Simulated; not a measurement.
# Cu6As2S8, r2SCAN: a self-consistent calculation at fixed positions

Program: an electronic-structure code (development build), plane waves with its own PAW datasets. The cell matches entry 9015642 of the Crystallography Open Database, at 1.009 times its volume per atom.

## Input

Lengths are in Å, energies in eV and positions fractional. Keys for the starting density, mixing and convergence are left out.

```yaml
crystal:
  lattice:
    - [7.43483388, 0.0, 0.0]
    - [0.0, 6.45963065, 0.0]
    - [0.0, 0.0, 6.17608653]
  atoms:
    - { symbol: Cu, position: [0.0, 0.1533, 0.5005] }
    - { symbol: Cu, position: [0.5, 0.8467, 0.0005] }
    - { symbol: Cu, position: [0.2478, 0.3258, 0.9919] }
    - { symbol: Cu, position: [0.2522, 0.6742, 0.4919] }
    - { symbol: Cu, position: [0.7522, 0.3258, 0.9919] }
    - { symbol: Cu, position: [0.7478, 0.6742, 0.4919] }
    - { symbol: As, position: [0.0, 0.8277, 0.0] }
    - { symbol: As, position: [0.5, 0.1723, 0.5] }
    - { symbol: S, position: [0.0, 0.8225, 0.6411] }
    - { symbol: S, position: [0.5, 0.1775, 0.1411] }
    - { symbol: S, position: [0.0, 0.1474, 0.1255] }
    - { symbol: S, position: [0.5, 0.8526, 0.6255] }
    - { symbol: S, position: [0.2565, 0.3354, 0.6199] }
    - { symbol: S, position: [0.2435, 0.6646, 0.1199] }
    - { symbol: S, position: [0.7435, 0.3354, 0.6199] }
    - { symbol: S, position: [0.7565, 0.6646, 0.1199] }
kpoints:
  mp_grid: { grid: [3, 3, 3], shift: [0.0, 0.5, 0.0] }
magnetization:
  spin_polarized: false
scf:
  occupations: { method: fermi_dirac }
  lower_state_search: "off"
hamiltonian:
  pseudopotentials: { kind: paw }
  xc: r2scan
basis:
  ecutwfc: 500
```

## Result

- Free energy: -56767.5096 eV per cell, -3547.9693 eV per atom (its zero depends on the PAW datasets)
- Energy extrapolated to zero smearing: -56767.5015 eV per cell
- Valence electrons: 192
- k-points at the start of the run: 8
- Spin: not polarised

Electrons near each atom are the smooth valence density's integral over a sphere (radii in Å: Cu 1.40, As 1.40, S 1.32). The spheres may overlap, only waves up to 11 Å⁻¹ are summed, and the values aren't ionic charges.

| Atom | Electrons |
|---|---|
| Cu 1 | 18.68 |
| Cu 2 | 18.68 |
| Cu 3 | 18.75 |
| Cu 4 | 18.75 |
| Cu 5 | 18.75 |
| Cu 6 | 18.75 |
| As 7 | 14.54 |
| As 8 | 14.54 |
| S 9 | 5.53 |
| S 10 | 5.53 |
| S 11 | 5.51 |
| S 12 | 5.51 |
| S 13 | 5.49 |
| S 14 | 5.49 |
| S 15 | 5.49 |
| S 16 | 5.49 |

Long-wave Fourier components of the smooth valence density, as its integral over the cell times exp(-iG·r), in electrons:

| h k l | d, Å | Re | Im |
|---|---|---|---|
| 0 1 0 | 6.460 | 0.48 | 0.00 |
| 1 1 0 | 4.876 | 0.00 | -5.30 |
| 1 -1 0 | 4.876 | 0.00 | 5.30 |
| 1 0 1 | 4.751 | -7.06 | 0.22 |
| 1 0 -1 | 4.751 | -7.06 | -0.22 |
| 0 1 1 | 4.464 | 2.33 | -9.50 |
| 0 1 -1 | 4.464 | -2.33 | -9.50 |
| 1 1 1 | 3.827 | -7.20 | -0.30 |
| 1 1 -1 | 3.827 | -7.20 | 0.30 |
| 1 -1 1 | 3.827 | -7.20 | -0.30 |
| 1 -1 -1 | 3.827 | -7.20 | 0.30 |
| 2 0 0 | 3.717 | -9.48 | 0.00 |
| 0 2 0 | 3.230 | -67.7 | 0.00 |
| 2 1 0 | 3.222 | 66.4 | 0.00 |

This state isn't known to be the ground state.
